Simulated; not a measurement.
# Sr2ZnMoAl6, BLYP: a self-consistent calculation at fixed positions

Program: an electronic-structure code (development build), plane waves with its own PAW datasets. The cell is a known structure type with other elements put in, at an estimated volume. It was generated, and needn't be a real material.

## Input

Lengths are in Å, energies in eV and positions fractional. Keys for the starting density, mixing and convergence are left out.

```yaml
crystal:
  lattice:
    - [0.0, 6.00570508, 0.0]
    - [6.00570508, 0.0, 0.0]
    - [3.00285254, 3.00285254, -4.2925999]
  atoms:
    - { symbol: Sr, position: [0.75, 0.25, 0.5] }
    - { symbol: Sr, position: [0.25, 0.75, 0.5] }
    - { symbol: Zn, position: [0.0, 0.0, 0.0] }
    - { symbol: Mo, position: [0.5, 0.5, 0.0], spin: 2.0 }
    - { symbol: Al, position: [0.26114, 0.26114, 0.47772] }
    - { symbol: Al, position: [0.73886, 0.73886, 0.52228] }
    - { symbol: Al, position: [0.29333, 0.22558, 0.0] }
    - { symbol: Al, position: [0.22558, 0.70667, 0.0] }
    - { symbol: Al, position: [0.70667, 0.77442, 0.0] }
    - { symbol: Al, position: [0.77442, 0.29333, 0.0] }
kpoints:
  mp_grid: { grid: [4, 4, 4], shift: [0.0, 0.0, 0.5] }
magnetization:
  spin_polarized: true
scf:
  occupations: { method: fermi_dirac }
hamiltonian:
  pseudopotentials: { kind: paw }
  xc: blyp
basis:
  ecutwfc: 420
```

## Result

- Free energy: -18641.9525 eV per cell, -1864.1953 eV per atom (its zero depends on the PAW datasets)
- Energy extrapolated to zero smearing: -18641.9214 eV per cell
- Valence electrons: 64
- k-points at the start of the run: 32 (the crystal's symmetry wasn't imposed)
- Spin: collinear, with every site's spin moment under 0.01 μB

Electrons near each atom are the smooth valence density's integral over a sphere (radii in Å: Sr 1.40, Zn 1.40, Mo 1.40, Al 1.40). The spheres may overlap, only waves up to 11 Å⁻¹ are summed, and the values aren't ionic charges.

| Atom | Electrons |
|---|---|
| Sr 1 | 8.46 |
| Sr 2 | 8.46 |
| Zn 3 | 12.46 |
| Mo 4 | 14.55 |
| Al 5 | 3.04 |
| Al 6 | 3.04 |
| Al 7 | 3.04 |
| Al 8 | 3.04 |
| Al 9 | 3.04 |
| Al 10 | 3.04 |

Long-wave Fourier components of the smooth valence density, as its integral over the cell times exp(-iG·r), in electrons:

| h k l | d, Å | Re | Im |
|---|---|---|---|
| 0 1 0 | 4.921 | -1.67 | 0.00 |
| 1 0 0 | 4.921 | -1.67 | 0.00 |
| 0 1 1 | 4.921 | -1.67 | 0.00 |
| 1 0 1 | 4.921 | -1.67 | 0.00 |
| 0 0 1 | 4.293 | 10.2 | 0.00 |
| 1 1 1 | 4.247 | 9.90 | 0.00 |
| 1 -1 0 | 4.247 | 9.90 | 0.00 |
| 1 1 0 | 3.019 | 24.8 | 0.00 |
| 1 1 2 | 3.019 | 24.8 | 0.00 |
| 1 -1 1 | 3.019 | 24.8 | 0.00 |
| 1 -1 -1 | 3.019 | 24.8 | 0.00 |
| 0 2 1 | 3.003 | 25.0 | 0.00 |
| 2 0 1 | 3.003 | 25.0 | 0.00 |
| 0 1 2 | 2.583 | 1.21 | 0.00 |

This state isn't known to be the ground state.
